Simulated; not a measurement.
# Cu4Sc4O8, PBE +U: a self-consistent calculation at fixed positions

Program: an electronic-structure code (development build), plane waves with its own PAW datasets. The cell matches entry 4000165 of the Crystallography Open Database, at 1.017 times its volume per atom.

## Input

Lengths are in Å, energies in eV and positions fractional. Keys for the starting density, mixing and convergence are left out.

```yaml
crystal:
  lattice:
    - [6.49928753, 0.0, 0.0]
    - [-1.62482188, 2.81427296, 0.0]
    - [0.0, 0.0, 11.48210816]
  atoms:
    - { symbol: Cu, position: [0.16665, 0.6667, 0.25] }
    - { symbol: Cu, position: [0.66665, 0.6667, 0.25] }
    - { symbol: Cu, position: [0.3333, 0.3333, 0.75] }
    - { symbol: Cu, position: [0.8333, 0.3333, 0.75] }
    - { symbol: Sc, position: [0.0, 0.0, 0.0] }
    - { symbol: Sc, position: [0.5, 0.0, 0.0] }
    - { symbol: Sc, position: [0.0, 0.0, 0.5] }
    - { symbol: Sc, position: [0.5, 0.0, 0.5] }
    - { symbol: O, position: [0.16665, 0.6667, 0.08976] }
    - { symbol: O, position: [0.66665, 0.6667, 0.08976] }
    - { symbol: O, position: [0.3333, 0.3333, 0.58976] }
    - { symbol: O, position: [0.8333, 0.3333, 0.58976] }
    - { symbol: O, position: [0.16665, 0.6667, 0.41024] }
    - { symbol: O, position: [0.66665, 0.6667, 0.41024] }
    - { symbol: O, position: [0.33335, 0.3334, 0.91024] }
    - { symbol: O, position: [0.83335, 0.3334, 0.91024] }
kpoints:
  mp_grid: { grid: [3, 6, 2], shift: [0.0, 0.0, 0.0] }
magnetization:
  spin_polarized: true
scf:
  occupations: { method: fermi_dirac }
hamiltonian:
  pseudopotentials: { kind: paw }
  xc: pbe
  hubbard:
    projectors: all-electron-ortho-atomic
    sites:
      - { species: Cu, l: d, u_eff: 2.2 }
      - { species: O, l: p, u_eff: 3.51 }
basis:
  ecutwfc: 420
```

## Result

- Free energy: -39589.7458 eV per cell, -2474.3591 eV per atom (its zero depends on the PAW datasets)
- Energy extrapolated to zero smearing: -39589.7458 eV per cell
- Valence electrons: 168
- k-points at the start of the run: 20
- Spin: collinear, with every site's spin moment under 0.01 μB

Electrons near each atom are the smooth valence density's integral over a sphere (radii in Å: Cu 1.40, Sc 1.40, O 0.95). The spheres may overlap, only waves up to 11 Å⁻¹ are summed, and the values aren't ionic charges.

| Atom | Electrons |
|---|---|
| Cu 1 | 18.94 |
| Cu 2 | 18.94 |
| Cu 3 | 18.94 |
| Cu 4 | 18.94 |
| Sc 5 | 9.80 |
| Sc 6 | 9.80 |
| Sc 7 | 9.80 |
| Sc 8 | 9.80 |
| O 9 | 5.81 |
| O 10 | 5.81 |
| O 11 | 5.81 |
| O 12 | 5.81 |
| O 13 | 5.81 |
| O 14 | 5.81 |
| O 15 | 5.81 |
| O 16 | 5.81 |

Long-wave Fourier components of the smooth valence density, as its integral over the cell times exp(-iG·r), in electrons:

| h k l | d, Å | Re | Im |
|---|---|---|---|
| 0 0 2 | 5.741 | -14.4 | 0.00 |
| 0 0 4 | 2.870 | 59.1 | 0.00 |
| 2 0 0 | 2.814 | -22.1 | -0.01 |
| 2 -1 0 | 2.814 | -22.1 | -0.01 |
| 0 1 0 | 2.814 | -22.1 | 0.00 |
| 2 0 1 | 2.733 | -63.9 | -0.02 |
| 2 0 -1 | 2.733 | 63.9 | 0.02 |
| 2 -1 1 | 2.733 | 63.9 | 0.02 |
| 2 -1 -1 | 2.733 | -63.9 | -0.02 |
| 0 1 1 | 2.733 | 63.9 | 0.00 |
| 0 1 -1 | 2.733 | -63.9 | 0.00 |
| 2 0 2 | 2.527 | 41.2 | 0.01 |
| 2 0 -2 | 2.527 | 41.2 | 0.00 |
| 2 -1 2 | 2.527 | 41.2 | 0.01 |

This state isn't known to be the ground state.
